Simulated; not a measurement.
# H2TiRu3La, PBE: a self-consistent calculation at fixed positions

Program: an electronic-structure code (development build), plane waves with its own PAW datasets. The cell is a stack of two films. It was generated, and needn't be a real material.

## Input

Lengths are in Å, energies in eV and positions fractional. Keys for the starting density, mixing and convergence are left out.

```yaml
crystal:
  lattice:
    - [3.623639, -0.109244, 0.048828]
    - [-0.199076, 3.605875, 0.062864]
    - [0.101997, 0.133943, 7.38902]
  atoms:
    - { symbol: H, position: [0.678725, 0.978575, 0.14941] }
    - { symbol: H, position: [0.169085, 0.535363, 0.182638] }
    - { symbol: Ti, position: [0.214566, 0.06128, 0.064697] }
    - { symbol: Ru, position: [0.904289, 0.144597, 0.431993] }
    - { symbol: Ru, position: [0.296396, 0.67668, 0.417014] }
    - { symbol: Ru, position: [0.350423, 0.235934, 0.784959] }
    - { symbol: La, position: [0.87325, 0.68213, 0.765814] }
kpoints:
  mp_grid: { grid: [5, 5, 3], shift: [0.0, 0.0, 0.0] }
magnetization:
  spin_polarized: false
scf:
  occupations: { method: fermi_dirac }
  lower_state_search: "off"
hamiltonian:
  pseudopotentials: { kind: paw }
  xc: pbe
basis:
  ecutwfc: 420
```

## Result

- Free energy: -26412.9243 eV per cell, -3773.2749 eV per atom (its zero depends on the PAW datasets)
- Energy extrapolated to zero smearing: -26412.8148 eV per cell
- Valence electrons: 73
- k-points at the start of the run: 38
- Spin: not polarised

Electrons near each atom are the smooth valence density's integral over a sphere (radii in Å: H 0.66, Ti 1.40, Ru 1.40, La 1.40). The spheres may overlap, only waves up to 11 Å⁻¹ are summed, and the values aren't ionic charges.

| Atom | Electrons |
|---|---|
| H 1 | 0.65 |
| H 2 | 0.67 |
| Ti 3 | 11.29 |
| Ru 4 | 15.40 |
| Ru 5 | 15.43 |
| Ru 6 | 15.99 |
| La 7 | 9.01 |

Long-wave Fourier components of the smooth valence density, as its integral over the cell times exp(-iG·r), in electrons:

| h k l | d, Å | Re | Im |
|---|---|---|---|
| 0 0 1 | 7.383 | -10.9 | 4.18 |
| 0 0 2 | 3.692 | 2.40 | 16.8 |
| 1 0 0 | 3.611 | 5.03 | -17.7 |
| 0 1 0 | 3.596 | 8.39 | -7.96 |
| 1 0 1 | 3.283 | -5.46 | -10.7 |
| 0 1 1 | 3.282 | 11.2 | -9.28 |
| 1 0 -1 | 3.206 | -4.18 | 0.55 |
| 0 1 -1 | 3.187 | -1.37 | -0.96 |
| 1 -1 0 | 2.665 | 5.14 | 1.31 |
| 0 1 2 | 2.625 | 6.52 | -1.24 |
| 1 0 2 | 2.621 | 8.14 | -0.65 |
| 1 0 -2 | 2.544 | 4.93 | -1.47 |
| 0 1 -2 | 2.530 | 6.16 | 6.10 |
| 1 -1 -1 | 2.511 | -3.55 | -26.4 |

This state isn't known to be the ground state.
